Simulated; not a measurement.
# Y2Hg6, a composed functional: a self-consistent calculation at fixed positions

Program: an electronic-structure code (development build), plane waves with its own PAW datasets. The cell matches entry 1522354 of the Crystallography Open Database, at 0.991 times its volume per atom.

## Input

Lengths are in Å, energies in eV and positions fractional. Keys for the starting density, mixing and convergence are left out.

```yaml
crystal:
  lattice:
    - [3.260255, 5.646925, 0.0]
    - [-3.260255, 5.646925, 0.0]
    - [0.0, 0.0, 4.854744]
  atoms:
    - { symbol: "Y", position: [0.3333, 0.3334, 0.25] }
    - { symbol: "Y", position: [0.6666, 0.6667, 0.75] }
    - { symbol: Hg, position: [0.833, 0.833, 0.25] }
    - { symbol: Hg, position: [0.167, 0.666, 0.75] }
    - { symbol: Hg, position: [0.334, 0.833, 0.25] }
    - { symbol: Hg, position: [0.167, 0.167, 0.75] }
    - { symbol: Hg, position: [0.833, 0.334, 0.25] }
    - { symbol: Hg, position: [0.666, 0.167, 0.75] }
kpoints:
  mp_grid: { grid: [2, 2, 3], shift: [0, 0, 0] }
magnetization:
  spin_polarized: false
scf:
  occupations: { method: fermi_dirac }
hamiltonian:
  pseudopotentials: { kind: paw }
  xc:
    exchange: pbe
    correlation: pbe
    exx: { coeff: 0.49, omega: 0.14 }
basis:
  ecutwfc: 420
```

## Result

The hybrid ran on the mesh above. Its free energy and density were then corrected to a 3×3×4 mesh, by adding the change that a PBE run showed between the two meshes.

- Free energy: -90630.4379 eV per cell, -11328.8047 eV per atom (its zero depends on the PAW datasets)
- Valence electrons: 142
- k-points at the start of the run: 6
- Spin: not polarised

Electrons near each atom are the smooth valence density's integral over a sphere (radii in Å: Y 1.40, Hg 1.40). The spheres may overlap, only waves up to 11 Å⁻¹ are summed, and the values aren't ionic charges.

| Atom | Electrons |
|---|---|
| Y 1 | 8.77 |
| Y 2 | 8.77 |
| Hg 3 | 18.68 |
| Hg 4 | 18.68 |
| Hg 5 | 18.68 |
| Hg 6 | 18.68 |
| Hg 7 | 18.68 |
| Hg 8 | 18.68 |

Long-wave Fourier components of the smooth valence density, as its integral over the cell times exp(-iG·r), in electrons:

| h k l | d, Å | Re | Im |
|---|---|---|---|
| 0 1 0 | 5.647 | 8.53 | 0.00 |
| 1 0 0 | 5.647 | 8.53 | 0.00 |
| 1 1 0 | 5.647 | 8.53 | 0.00 |
| 0 1 1 | 3.681 | 14.3 | 0.00 |
| 0 1 -1 | 3.681 | -14.3 | 0.00 |
| 1 0 1 | 3.681 | 14.3 | 0.00 |
| 1 0 -1 | 3.681 | -14.3 | 0.00 |
| 1 1 1 | 3.681 | -14.3 | 0.00 |
| 1 1 -1 | 3.681 | 14.3 | 0.00 |
| 1 -1 0 | 3.260 | -15.6 | 0.01 |
| 1 2 0 | 3.260 | -15.6 | 0.00 |
| 2 1 0 | 3.260 | -15.6 | 0.00 |
| 0 2 0 | 2.824 | -40.3 | 0.00 |
| 2 0 0 | 2.824 | -40.3 | 0.00 |

This state isn't known to be the ground state.
